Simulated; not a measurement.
# Li2GeZn, a composed functional: a self-consistent calculation at fixed positions

Program: an electronic-structure code (development build), plane waves with its own PAW datasets. The cell is a crystal's, with a point defect. It was generated, and needn't be a real material.

## Input

Lengths are in Å, energies in eV and positions fractional. Keys for the starting density, mixing and convergence are left out.

```yaml
crystal:
  lattice:
    - [0.04588, 3.07123, 3.121761]
    - [3.090121, 0.056571, 3.11107]
    - [3.09494, 3.065358, 0.051751]
  atoms:
    - { symbol: Li, position: [0.764016, 0.705837, 0.775548] }
    - { symbol: Ge, position: [0.488305, 0.506925, 0.46743] }
    - { symbol: Zn, position: [0.995994, 0.986951, 0.046083] }
    - { symbol: Li, position: [0.266455, 0.227018, 0.231315] }
kpoints:
  mp_grid: { grid: [5, 5, 5], shift: [0.5, 0.0, 0.0] }
magnetization:
  spin_polarized: false
scf:
  occupations: { method: fermi_dirac }
  lower_state_search: "off"
hamiltonian:
  pseudopotentials: { kind: paw }
  xc: { exchange: rpbe, correlation: lyp }
basis:
  ecutwfc: 420
```

## Result

- Free energy: -8036.9748 eV per cell, -2009.2437 eV per atom (its zero depends on the PAW datasets)
- Energy extrapolated to zero smearing: -8036.9553 eV per cell
- Valence electrons: 32
- k-points at the start of the run: 63
- Spin: not polarised

Electrons near each atom are the smooth valence density's integral over a sphere (radii in Å: Li 1.40, Ge 1.40, Zn 1.40). The spheres may overlap, only waves up to 11 Å⁻¹ are summed, and the values aren't ionic charges.

| Atom | Electrons |
|---|---|
| Li 1 | 3.00 |
| Ge 2 | 12.91 |
| Zn 3 | 11.16 |
| Li 4 | 3.02 |

Long-wave Fourier components of the smooth valence density, as the integral over the cell of the density times exp(-iG·r), in electrons:

| h k l | d, Å | Re | Im |
|---|---|---|---|
| 1 1 1 | 3.600 | -1.60 | -4.21 |
| 1 0 0 | 3.529 | -1.44 | -0.54 |
| 0 0 1 | 3.521 | -1.01 | -4.80 |
| 0 1 0 | 3.512 | -1.74 | 1.15 |
| 1 1 0 | 3.090 | 14.6 | 0.77 |
| 0 1 1 | 3.069 | 14.3 | -0.93 |
| 1 0 1 | 3.039 | 13.9 | 0.91 |
| 1 2 1 | 2.192 | 17.4 | 1.72 |
| 2 1 1 | 2.189 | 17.3 | 1.27 |
| 1 1 2 | 2.178 | 16.1 | 0.40 |
| 1 0 -1 | 2.163 | 17.1 | 0.87 |
| 0 1 -1 | 2.145 | 16.6 | 1.26 |
| 1 -1 0 | 2.142 | 17.2 | -0.41 |
| 2 2 1 | 1.879 | -0.65 | -2.27 |

This state isn't known to be the ground state.
